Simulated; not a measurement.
# NdBaFe2O5, a composed functional: a self-consistent calculation at fixed positions

Program: an electronic-structure code (development build), plane waves with its own PAW datasets. The cell is a known structure type with other elements put in, at an estimated volume. It was generated, and needn't be a real material.

## Input

Lengths are in Å, energies in eV and positions fractional. Keys for the starting density, mixing and convergence are left out.

```yaml
crystal:
  lattice:
    - [3.9694989, 0.0, 0.0]
    - [0.0, 3.95471859, 0.0]
    - [0.0, 0.0, 7.64078754]
  atoms:
    - { symbol: Nd, position: [0.0, 0.0, 0.5] }
    - { symbol: Ba, position: [0.0, 0.0, 0.0] }
    - { symbol: Fe, position: [0.5, 0.5, 0.26414] }
    - { symbol: Fe, position: [0.5, 0.5, 0.73586] }
    - { symbol: O, position: [0.5, 0.5, 0.0] }
    - { symbol: O, position: [0.5, 0.0, 0.314] }
    - { symbol: O, position: [0.5, 0.0, 0.686] }
    - { symbol: O, position: [0.0, 0.5, 0.3125] }
    - { symbol: O, position: [0.0, 0.5, 0.6875] }
kpoints:
  mp_grid: { grid: [5, 5, 3], shift: [0.0, 0.5, 0.5] }
magnetization:
  spin_polarized: false
scf:
  occupations: { method: cold, width: 0.0184 }
  lower_state_search: "off"
hamiltonian:
  pseudopotentials: { kind: paw }
  xc: { exchange: { rpbe: 0.39, b88: 0.61 }, correlation: pbe }
basis:
  ecutwfc: 420
```

## Result

- Free energy: -25140.0623 eV per cell, -2793.3403 eV per atom (its zero depends on the PAW datasets)
- Energy extrapolated to zero smearing: -25140.0619 eV per cell
- Valence electrons: 86
- k-points at the start of the run: 18
- Spin: not polarised

Electrons near each atom are the smooth valence density's integral over a sphere (radii in Å: Nd 1.40, Ba 1.40, Fe 1.40, O 0.95). The spheres may overlap, only waves up to 11 Å⁻¹ are summed, and the values aren't ionic charges.

| Atom | Electrons |
|---|---|
| Nd 1 | 11.55 |
| Ba 2 | 7.37 |
| Fe 3 | 15.98 |
| Fe 4 | 15.98 |
| O 5 | 5.61 |
| O 6 | 5.65 |
| O 7 | 5.65 |
| O 8 | 5.65 |
| O 9 | 5.65 |

Long-wave Fourier components of the smooth valence density, as the integral over the cell of the density times exp(-iG·r), in electrons:

| h k l | d, Å | Re | Im |
|---|---|---|---|
| 0 0 1 | 7.641 | -9.75 | 0.00 |
| 1 0 0 | 3.970 | -17.1 | 0.00 |
| 0 1 0 | 3.955 | -17.1 | 0.00 |
| 0 0 2 | 3.820 | -20.7 | 0.00 |
| 1 0 1 | 3.522 | -6.06 | 0.00 |
| 1 0 -1 | 3.522 | -6.06 | 0.00 |
| 0 1 1 | 3.512 | -6.22 | 0.00 |
| 0 1 -1 | 3.512 | -6.22 | 0.00 |
| 1 1 0 | 2.802 | 18.0 | 0.00 |
| 1 -1 0 | 2.802 | 18.0 | 0.00 |
| 1 0 2 | 2.753 | 25.6 | 0.00 |
| 1 0 -2 | 2.753 | 25.6 | 0.00 |
| 0 1 2 | 2.748 | 25.8 | 0.00 |
| 0 1 -2 | 2.748 | 25.8 | 0.00 |

This state isn't known to be the ground state. Spin polarisation was switched off, and a magnetic state may lie much lower.
